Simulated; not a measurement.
# O8K4As4, r2SCAN: a self-consistent calculation at fixed positions

Program: an electronic-structure code (development build), plane waves with its own PAW datasets. The cell is strained, with displaced atoms. It was generated, and needn't be a real material.

## Input

Lengths are in Å, energies in eV and positions fractional. Keys for the starting density, mixing and convergence are left out.

```yaml
crystal:
  lattice:
    - [7.352376, 0.32244, 0.026348]
    - [0.337278, 7.672796, -0.246374]
    - [0.019866, -0.17759, 5.275461]
  atoms:
    - { symbol: O, position: [0.27833, 0.052509, 0.259809] }
    - { symbol: O, position: [0.718018, 0.938407, 0.759419] }
    - { symbol: O, position: [0.27876, 0.438232, 0.755037] }
    - { symbol: O, position: [0.723576, 0.549762, 0.248707] }
    - { symbol: K, position: [0.362665, 0.399753, 0.247677] }
    - { symbol: K, position: [0.638944, 0.600196, 0.748378] }
    - { symbol: K, position: [0.361507, 0.098768, 0.752035] }
    - { symbol: K, position: [0.628928, 0.912653, 0.231847] }
    - { symbol: O, position: [0.276088, 0.752105, 0.98662] }
    - { symbol: O, position: [0.755255, 0.249924, 0.511765] }
    - { symbol: O, position: [0.735445, 0.255677, 0.992115] }
    - { symbol: O, position: [0.259798, 0.746969, 0.49861] }
    - { symbol: As, position: [0.135314, 0.866387, 0.247648] }
    - { symbol: As, position: [0.861078, 0.131859, 0.734746] }
    - { symbol: As, position: [0.14099, 0.634138, 0.757868] }
    - { symbol: As, position: [0.855614, 0.37305, 0.270527] }
kpoints:
  mp_grid: { grid: [3, 3, 4], shift: [0.5, 0.0, 0.5] }
magnetization:
  spin_polarized: false
scf:
  occupations: { method: fermi_dirac }
  lower_state_search: "off"
hamiltonian:
  pseudopotentials: { kind: paw }
  xc: r2scan
basis:
  ecutwfc: 500
```

## Result

- Free energy: -30180.9889 eV per cell, -1886.3118 eV per atom (its zero depends on the PAW datasets)
- Energy extrapolated to zero smearing: -30180.9889 eV per cell
- Valence electrons: 144
- k-points at the start of the run: 18
- Spin: not polarised

Electrons near each atom are the smooth valence density's integral over a sphere (radii in Å: O 0.95, K 1.40, As 1.40). The spheres may overlap, only waves up to 11 Å⁻¹ are summed, and the values aren't ionic charges.

| Atom | Electrons |
|---|---|
| O 1 | 5.65 |
| O 2 | 5.62 |
| O 3 | 5.73 |
| O 4 | 5.86 |
| K 5 | 7.84 |
| K 6 | 7.85 |
| K 7 | 7.86 |
| K 8 | 7.86 |
| O 9 | 5.78 |
| O 10 | 5.91 |
| O 11 | 5.76 |
| O 12 | 5.72 |
| As 13 | 14.75 |
| As 14 | 15.22 |
| As 15 | 15.01 |
| As 16 | 15.44 |

Long-wave Fourier components of the smooth valence density, as the integral over the cell of the density times exp(-iG·r), in electrons:

| h k l | d, Å | Re | Im |
|---|---|---|---|
| 0 1 0 | 7.638 | -0.01 | -0.05 |
| 1 0 0 | 7.331 | 8.34 | 0.14 |
| 1 1 0 | 5.538 | 30.6 | -0.92 |
| 0 0 1 | 5.267 | -0.87 | 1.27 |
| 1 -1 0 | 5.071 | -30.6 | -0.51 |
| 0 1 -1 | 4.477 | 0.57 | 2.62 |
| 1 0 1 | 4.301 | -3.06 | -1.59 |
| 1 0 -1 | 4.254 | -2.96 | -1.66 |
| 0 1 1 | 4.208 | 0.35 | 3.04 |
| 1 1 -1 | 3.893 | 24.8 | 2.28 |
| 0 2 0 | 3.819 | 0.07 | 1.09 |
| 1 -1 1 | 3.752 | -27.0 | -0.09 |
| 1 1 1 | 3.744 | -28.1 | 3.14 |
| 2 0 0 | 3.665 | -49.5 | 1.33 |

This state isn't known to be the ground state.
